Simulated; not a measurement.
# EuO4Bi2Cl, PBE +U: a self-consistent calculation at fixed positions

Program: an electronic-structure code (development build), plane waves with its own PAW datasets. The cell is a known structure type with other elements put in, at an estimated volume. It was generated, and needn't be a real material.

## Input

Lengths are in Å, energies in eV and positions fractional. Keys for the starting density, mixing and convergence are left out.

```yaml
crystal:
  lattice:
    - [3.92172365, 0.0, 0.0]
    - [0.0, 3.92172365, 0.0]
    - [0.0, 0.0, 9.06285516]
  atoms:
    - { symbol: Eu, position: [0.0, 0.0, 0.0], spin: -0.51 }
    - { symbol: O, position: [0.5, 0.0, 0.848] }
    - { symbol: O, position: [0.0, 0.5, 0.848] }
    - { symbol: O, position: [0.5, 0.0, 0.152] }
    - { symbol: O, position: [0.0, 0.5, 0.152] }
    - { symbol: Bi, position: [0.5, 0.5, 0.7196] }
    - { symbol: Bi, position: [0.5, 0.5, 0.2804] }
    - { symbol: Cl, position: [0.0, 0.0, 0.5] }
kpoints:
  mp_grid: { grid: [5, 5, 2], shift: [0.5, 0.5, 0.5] }
magnetization:
  spin_polarized: true
scf:
  occupations: { method: fermi_dirac, width: 0.0276 }
hamiltonian:
  pseudopotentials: { kind: paw }
  xc: pbe
  hubbard:
    projectors: all-electron-ortho-atomic
    sites: [{ species: Eu, l: f, u_eff: 6.29 }]
basis:
  ecutwfc: 420
```

## Result

- Free energy: -36912.7420 eV per cell, -4614.0927 eV per atom (its zero depends on the PAW datasets)
- Valence electrons: 78
- Spin: collinear
- Total spin moment of the cell: about -6.0 μB

Electrons near each atom are the smooth valence density's integral over a sphere (radii in Å: Eu 1.40, O 0.95, Bi 1.40, Cl 1.28). The spheres may overlap, only waves up to 11 Å⁻¹ are summed, and the values aren't ionic charges. The spin moments are the program's own, from other spheres that don't overlap.

| Atom | Electrons | Spin moment, μB |
|---|---|---|
| Eu 1 | 14.71 | -5.91 |
| O 2 | 5.67 | 0.02 |
| O 3 | 5.67 | 0.02 |
| O 4 | 5.67 | 0.02 |
| O 5 | 5.67 | 0.02 |
| Bi 6 | 12.65 | 0.00 |
| Bi 7 | 12.65 | 0.00 |
| Cl 8 | 6.17 | 0.00 |

Eigenvalues of the Hubbard occupation matrices (spin up; spin down):

- Eu 1 4f: 0.00 0.00 0.00 0.01 0.01 0.01 0.02; 0.07 1.00 1.00 1.00 1.00 1.00 1.00

Long-wave Fourier components of the smooth valence density, as its integral over the cell times exp(-iG·r), in electrons:

| h k l | d, Å | Re | Im |
|---|---|---|---|
| 0 0 1 | 9.063 | 17.5 | 0.00 |
| 0 0 2 | 4.531 | -9.29 | 0.00 |
| 0 1 0 | 3.922 | -3.14 | 0.00 |
| 1 0 0 | 3.922 | -3.14 | 0.00 |
| 0 1 1 | 3.599 | 10.3 | 0.00 |
| 0 1 -1 | 3.599 | 10.3 | 0.00 |
| 1 0 1 | 3.599 | 10.3 | 0.00 |
| 1 0 -1 | 3.599 | 10.3 | 0.00 |
| 0 0 3 | 3.021 | -2.88 | 0.00 |
| 0 1 2 | 2.965 | 27.3 | 0.00 |
| 0 1 -2 | 2.965 | 27.3 | 0.00 |
| 1 0 2 | 2.965 | 27.3 | 0.00 |
| 1 0 -2 | 2.965 | 27.3 | 0.00 |
| 1 1 0 | 2.773 | 9.19 | 0.00 |

This state isn't known to be the ground state.
